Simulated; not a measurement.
# Cd2Se4O10, a composed functional: a self-consistent calculation at fixed positions

Program: an electronic-structure code (development build), plane waves with its own PAW datasets. The cell is strained, with displaced atoms. It was generated, and needn't be a real material.

## Input

Lengths are in Å, energies in eV and positions fractional. Keys for the starting density, mixing and convergence are left out.

```yaml
crystal:
  lattice:
    - [3.785323, 5.661801, -0.180827]
    - [4.302962, -6.028753, -0.37856]
    - [3.342774, -0.226703, -5.710138]
  atoms:
    - { symbol: Cd, position: [0.61171, 0.437732, 0.745688] }
    - { symbol: Cd, position: [0.408262, 0.596028, 0.25268] }
    - { symbol: Se, position: [0.291172, 0.004782, 0.399065] }
    - { symbol: Se, position: [0.996374, 0.722741, 0.097546] }
    - { symbol: Se, position: [0.720243, 0.987863, 0.610885] }
    - { symbol: Se, position: [0.017221, 0.300746, 0.861295] }
    - { symbol: O, position: [0.476317, 0.926685, 0.257592] }
    - { symbol: O, position: [0.076559, 0.529856, 0.23128] }
    - { symbol: O, position: [0.525737, 0.104695, 0.711021] }
    - { symbol: O, position: [0.923745, 0.484076, 0.749539] }
    - { symbol: O, position: [0.433401, 0.295092, 0.182953] }
    - { symbol: O, position: [0.745113, 0.602384, 0.312989] }
    - { symbol: O, position: [0.599561, 0.720853, 0.839946] }
    - { symbol: O, position: [0.255394, 0.394319, 0.675735] }
    - { symbol: O, position: [0.063399, 0.897159, 0.260921] }
    - { symbol: O, position: [0.898654, 0.079607, 0.74864] }
kpoints:
  mp_grid: { grid: [3, 3, 4], shift: [0.5, 0.5, 0.5] }
magnetization:
  spin_polarized: false
scf:
  occupations: { method: methfessel_paxton, width: 0.0589 }
  lower_state_search: "off"
hamiltonian:
  pseudopotentials: { kind: paw }
  xc: { exchange: { rpw86: 0.12, pbe: 0.88 }, correlation: lyp }
basis:
  ecutwfc: 420
```

## Result

- Free energy: -44079.3339 eV per cell, -2754.9584 eV per atom (its zero depends on the PAW datasets)
- Energy extrapolated to zero smearing: -44079.3339 eV per cell
- Valence electrons: 164
- k-points at the start of the run: 18
- Spin: not polarised

Electrons near each atom are the smooth valence density's integral over a sphere (radii in Å: Cd 1.40, Se 1.40, O 0.95). The spheres may overlap, only waves up to 11 Å⁻¹ are summed, and the values aren't ionic charges.

| Atom | Electrons |
|---|---|
| Cd 1 | 18.57 |
| Cd 2 | 18.55 |
| Se 3 | 15.62 |
| Se 4 | 16.59 |
| Se 5 | 15.90 |
| Se 6 | 17.16 |
| O 7 | 5.64 |
| O 8 | 5.69 |
| O 9 | 5.51 |
| O 10 | 5.76 |
| O 11 | 5.63 |
| O 12 | 5.92 |
| O 13 | 5.73 |
| O 14 | 6.12 |
| O 15 | 5.56 |
| O 16 | 5.68 |

Long-wave Fourier components of the smooth valence density, as its integral over the cell times exp(-iG·r), in electrons:

| h k l | d, Å | Re | Im |
|---|---|---|---|
| 0 1 0 | 5.960 | -13.3 | 4.67 |
| 1 -1 0 | 5.826 | 4.07 | -1.01 |
| 0 1 1 | 5.759 | 18.1 | 1.27 |
| 1 0 0 | 5.654 | -8.03 | 3.05 |
| 0 0 1 | 5.465 | -3.06 | 2.47 |
| 1 0 1 | 5.359 | -19.9 | 4.87 |
| 1 -1 -1 | 4.035 | 19.2 | -2.04 |
| 1 1 1 | 4.034 | 6.89 | -1.83 |
| 1 -1 1 | 3.938 | -16.9 | 0.65 |
| 0 2 1 | 3.469 | -61.4 | 4.99 |
| 1 -2 0 | 3.452 | -22.5 | -1.73 |
| 1 -2 -1 | 3.442 | 25.1 | 2.92 |
| 1 1 0 | 3.344 | 1.37 | -0.60 |
| 0 1 -1 | 3.277 | -56.0 | 5.23 |

This state isn't known to be the ground state.
